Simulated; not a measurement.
# GdRh, r2SCAN: a self-consistent calculation at fixed positions

Program: an electronic-structure code (development build), plane waves with its own PAW datasets. The cell matches entry 1523669 of the Crystallography Open Database, at 1.016 times its volume per atom.

## Input

Lengths are in Å, energies in eV and positions fractional. Keys for the starting density, mixing and convergence are left out.

```yaml
crystal:
  lattice:
    - [3.4531, 0.0, 0.0]
    - [0.0, 3.4531, 0.0]
    - [0.0, 0.0, 3.4531]
  atoms:
    - { symbol: Gd, position: [0.0, 0.0, 0.0] }
    - { symbol: Rh, position: [0.5, 0.5, 0.5] }
kpoints:
  mp_grid: { grid: [5, 5, 5], shift: [0.0, 0.0, 0.0] }
magnetization:
  spin_polarized: false
scf:
  occupations: { method: gaussian, width: 0.0221 }
  lower_state_search: "off"
hamiltonian:
  pseudopotentials: { kind: paw }
  xc: r2scan
basis:
  ecutwfc: 500
```

## Result

- Free energy: -15754.4175 eV per cell, -7877.2087 eV per atom (its zero depends on the PAW datasets)
- Energy extrapolated to zero smearing: -15754.4149 eV per cell
- Valence electrons: 35
- k-points at the start of the run: 10
- Spin: not polarised

Electrons near each atom are the smooth valence density's integral over a sphere (radii in Å: Gd 1.40, Rh 1.40). The spheres may overlap, only waves up to 11 Å⁻¹ are summed, and the values aren't ionic charges.

| Atom | Electrons |
|---|---|
| Gd 1 | 15.93 |
| Rh 2 | 16.24 |

Long-wave Fourier components of the smooth valence density, as its integral over the cell times exp(-iG·r), in electrons:

| h k l | d, Å | Re | Im |
|---|---|---|---|
| 0 0 1 | 3.453 | -0.26 | 0.00 |
| 0 1 0 | 3.453 | -0.26 | 0.00 |
| 1 0 0 | 3.453 | -0.26 | 0.00 |
| 0 1 1 | 2.442 | 17.3 | 0.00 |
| 0 1 -1 | 2.442 | 17.3 | 0.00 |
| 1 0 1 | 2.442 | 17.3 | 0.00 |
| 1 0 -1 | 2.442 | 17.3 | 0.00 |
| 1 1 0 | 2.442 | 17.3 | 0.00 |
| 1 -1 0 | 2.442 | 17.3 | 0.00 |
| 0 0 2 | 1.727 | 10.2 | 0.00 |
| 0 2 0 | 1.727 | 10.2 | 0.00 |
| 2 0 0 | 1.727 | 10.2 | 0.00 |
| 0 1 2 | 1.544 | -0.12 | 0.00 |
| 0 1 -2 | 1.544 | -0.12 | 0.00 |

A later search on this cell and these settings reached a state 175 meV per atom lower, so the state above isn't the ground state.
